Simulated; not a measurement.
# Tm2Ge2, PBE: a self-consistent calculation at fixed positions

Program: an electronic-structure code (development build), plane waves with its own PAW datasets. The cell is a known structure type with other elements put in, at an estimated volume. It was generated, and needn't be a real material.

## Input

Lengths are in Å, energies in eV and positions fractional. Keys for the starting density, mixing and convergence are left out.

```yaml
crystal:
  lattice:
    - [0.0, 2.86279909, 2.86279909]
    - [5.72559819, 0.0, 5.72559819]
    - [2.86279909, 2.86279909, 0.0]
  atoms:
    - { symbol: Tm, position: [0.5, 0.25, 0.5], spin: 2.0 }
    - { symbol: Tm, position: [0.5, 0.75, 0.5], spin: -2.0 }
    - { symbol: Ge, position: [0.0, 0.0, 0.0] }
    - { symbol: Ge, position: [0.0, 0.5, 0.0] }
kpoints:
  mp_grid: { grid: [5, 3, 5], shift: [0.0, 0.5, 0.0] }
magnetization:
  spin_polarized: true
scf:
  occupations: { method: fermi_dirac, width: 0.0299 }
hamiltonian:
  pseudopotentials: { kind: paw }
  xc: pbe
basis:
  ecutwfc: 420
```

## Result

- Free energy: -34414.6092 eV per cell, -8603.6523 eV per atom (its zero depends on the PAW datasets)
- Energy extrapolated to zero smearing: -34414.5726 eV per cell
- Valence electrons: 74
- k-points at the start of the run: 24
- Spin: collinear
- Total spin moment of the cell: about 0.0 μB

Electrons near each atom are the smooth valence density's integral over a sphere (radii in Å: Tm 1.40, Ge 1.40). The spheres may overlap, only waves up to 11 Å⁻¹ are summed, and the values aren't ionic charges. The spin moments are the program's own, from other spheres that don't overlap.

| Atom | Electrons | Spin moment, μB |
|---|---|---|
| Tm 1 | 20.83 | 1.49 |
| Tm 2 | 20.83 | -1.49 |
| Ge 3 | 12.97 | 0.00 |
| Ge 4 | 12.97 | 0.00 |

Long-wave Fourier components of the smooth valence density, as the integral over the cell of the density times exp(-iG·r), in electrons:

| h k l | d, Å | Re | Im |
|---|---|---|---|
| 0 2 0 | 3.306 | -12.6 | 0.00 |
| 0 0 1 | 3.306 | -12.6 | 0.00 |
| 1 0 0 | 3.306 | -12.6 | 0.00 |
| 1 2 1 | 3.306 | -12.6 | 0.00 |
| 1 0 1 | 2.863 | 49.3 | 0.00 |
| 0 2 1 | 2.863 | 49.3 | 0.00 |
| 1 2 0 | 2.863 | 49.3 | 0.00 |
| 0 2 -1 | 2.024 | 38.1 | 0.00 |
| 1 -2 0 | 2.024 | 38.1 | 0.00 |
| 1 4 1 | 2.024 | 38.1 | 0.00 |
| 1 2 2 | 2.024 | 38.1 | 0.00 |
| 2 2 1 | 2.024 | 38.1 | 0.00 |
| 1 0 -1 | 2.024 | 38.1 | 0.00 |
| 1 -2 1 | 1.726 | -6.94 | 0.00 |

This state isn't known to be the ground state. An open f shell has many self-consistent states, and a run often ends in a higher one.
